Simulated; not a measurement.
# CoS4Mo2, a composed functional: a self-consistent calculation at fixed positions

Program: an electronic-structure code (development build), plane waves with its own PAW datasets. The cell matches entry 2106827 of the Crystallography Open Database, at 0.982 times its volume per atom.

## Input

Lengths are in Å, energies in eV and positions fractional. Keys for the starting density, mixing and convergence are left out.

```yaml
crystal:
  lattice:
    - [0.0, 3.257608, 0.0]
    - [3.672817, -1.628804, 5.131573]
    - [2.83395, 0.0, -5.131573]
  atoms:
    - { symbol: Co, position: [0.0, 0.0, 0.0] }
    - { symbol: S, position: [0.3622, 0.7244, 0.0228] }
    - { symbol: S, position: [0.6378, 0.2756, 0.9772] }
    - { symbol: S, position: [0.1045, 0.209, 0.4411] }
    - { symbol: S, position: [0.8955, 0.791, 0.5589] }
    - { symbol: Mo, position: [0.2569, 0.5138, 0.3095] }
    - { symbol: Mo, position: [0.7431, 0.4862, 0.6905] }
kpoints:
  mp_grid: { grid: [6, 3, 4], shift: [0.5, 0.5, 0.0] }
magnetization:
  spin_polarized: false
scf:
  occupations: { method: fermi_dirac, width: 0.0669 }
  lower_state_search: "off"
hamiltonian:
  pseudopotentials: { kind: paw }
  xc: { exchange: r2scan, correlation: pbe }
basis:
  ecutwfc: 500
```

## Result

- Free energy: -18693.6946 eV per cell, -2670.5278 eV per atom (its zero depends on the PAW datasets)
- Energy extrapolated to zero smearing: -18693.6701 eV per cell
- Valence electrons: 69
- k-points at the start of the run: 36
- Spin: not polarised

Electrons near each atom are the smooth valence density's integral over a sphere (radii in Å: Co 1.39, S 1.32, Mo 1.40). The spheres may overlap, only waves up to 11 Å⁻¹ are summed, and the values aren't ionic charges.

| Atom | Electrons |
|---|---|
| Co 1 | 16.74 |
| S 2 | 5.57 |
| S 3 | 5.57 |
| S 4 | 5.68 |
| S 5 | 5.68 |
| Mo 6 | 12.91 |
| Mo 7 | 12.91 |

Long-wave Fourier components of the smooth valence density, as its integral over the cell times exp(-iG·r), in electrons:

| h k l | d, Å | Re | Im |
|---|---|---|---|
| 0 1 0 | 5.696 | -6.76 | 0.00 |
| 0 0 1 | 5.291 | 7.42 | 0.00 |
| 0 1 -1 | 5.132 | 19.8 | 0.00 |
| 0 1 1 | 3.243 | 16.9 | 0.00 |
| 0 2 -1 | 3.133 | 10.1 | 0.00 |
| 1 0 0 | 3.132 | 12.9 | 0.00 |
| 1 -1 0 | 3.132 | 12.9 | 0.00 |
| 0 1 -2 | 2.929 | 19.6 | 0.00 |
| 0 2 0 | 2.848 | 17.9 | 0.00 |
| 1 0 -1 | 2.847 | 21.0 | 0.00 |
| 1 -1 1 | 2.847 | 21.0 | 0.00 |
| 0 0 2 | 2.646 | 9.04 | 0.00 |
| 0 2 -2 | 2.566 | -5.89 | 0.00 |
| 1 0 1 | 2.565 | -6.64 | 0.00 |

This state isn't known to be the ground state.
